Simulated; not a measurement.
# Gd2Ge2Zr2, PBE: a self-consistent calculation at fixed positions

Program: an electronic-structure code (development build), plane waves with its own PAW datasets. The cell is a known structure type with other elements put in, then strained and with its atoms displaced. It was generated, and needn't be a real material.

## Input

Lengths are in Å, energies in eV and positions fractional. Keys for the starting density, mixing and convergence are left out.

```yaml
crystal:
  lattice:
    - [-0.016764, 4.260531, -0.099982]
    - [4.181139, -0.016764, 0.012228]
    - [2.058979, 2.311652, -8.275664]
  atoms:
    - { symbol: Gd, position: [0.292988, 0.326077, 0.351196] }
    - { symbol: Gd, position: [0.703277, 0.644326, 0.657612] }
    - { symbol: Ge, position: [0.141093, 0.136204, 0.715921] }
    - { symbol: Ge, position: [0.865203, 0.86708, 0.266169] }
    - { symbol: Zr, position: [0.470323, 0.017321, 0.992998] }
    - { symbol: Zr, position: [0.027284, 0.510208, 0.980788] }
kpoints:
  mp_grid: { grid: [5, 5, 3], shift: [0.5, 0.0, 0.5] }
magnetization:
  spin_polarized: false
scf:
  occupations: { method: fermi_dirac }
  lower_state_search: "off"
hamiltonian:
  pseudopotentials: { kind: paw }
  xc: pbe
basis:
  ecutwfc: 420
```

## Result

- Free energy: -35611.4552 eV per cell, -5935.2425 eV per atom (its zero depends on the PAW datasets)
- Energy extrapolated to zero smearing: -35610.5648 eV per cell
- Valence electrons: 88
- k-points at the start of the run: 38
- Spin: not polarised

Electrons near each atom are the smooth valence density's integral over a sphere (radii in Å: Gd 1.40, Ge 1.40, Zr 1.40). The spheres may overlap, only waves up to 11 Å⁻¹ are summed, and the values aren't ionic charges.

| Atom | Electrons |
|---|---|
| Gd 1 | 15.84 |
| Gd 2 | 15.86 |
| Ge 3 | 13.06 |
| Ge 4 | 12.98 |
| Zr 5 | 10.08 |
| Zr 6 | 10.10 |

Long-wave Fourier components of the smooth valence density, as its integral over the cell times exp(-iG·r), in electrons:

| h k l | d, Å | Re | Im |
|---|---|---|---|
| 0 0 1 | 8.225 | -1.49 | 2.07 |
| 1 0 1 | 4.168 | -1.62 | -1.48 |
| 0 0 2 | 4.112 | -14.9 | 0.71 |
| 1 0 0 | 4.076 | 7.33 | -3.23 |
| 0 1 0 | 4.058 | 0.87 | -1.82 |
| 0 1 1 | 4.047 | 4.33 | -0.96 |
| 1 0 2 | 3.441 | 5.69 | -4.09 |
| 0 1 -1 | 3.334 | 5.32 | 4.16 |
| 0 1 2 | 3.316 | 4.66 | -2.30 |
| 1 0 -1 | 3.289 | 3.78 | -0.65 |
| 1 -1 0 | 2.994 | 28.0 | -2.89 |
| 1 1 1 | 2.971 | 28.4 | 2.06 |
| 1 -1 1 | 2.848 | -19.6 | -1.36 |
| 1 1 2 | 2.821 | -23.6 | -1.66 |

This state isn't known to be the ground state.
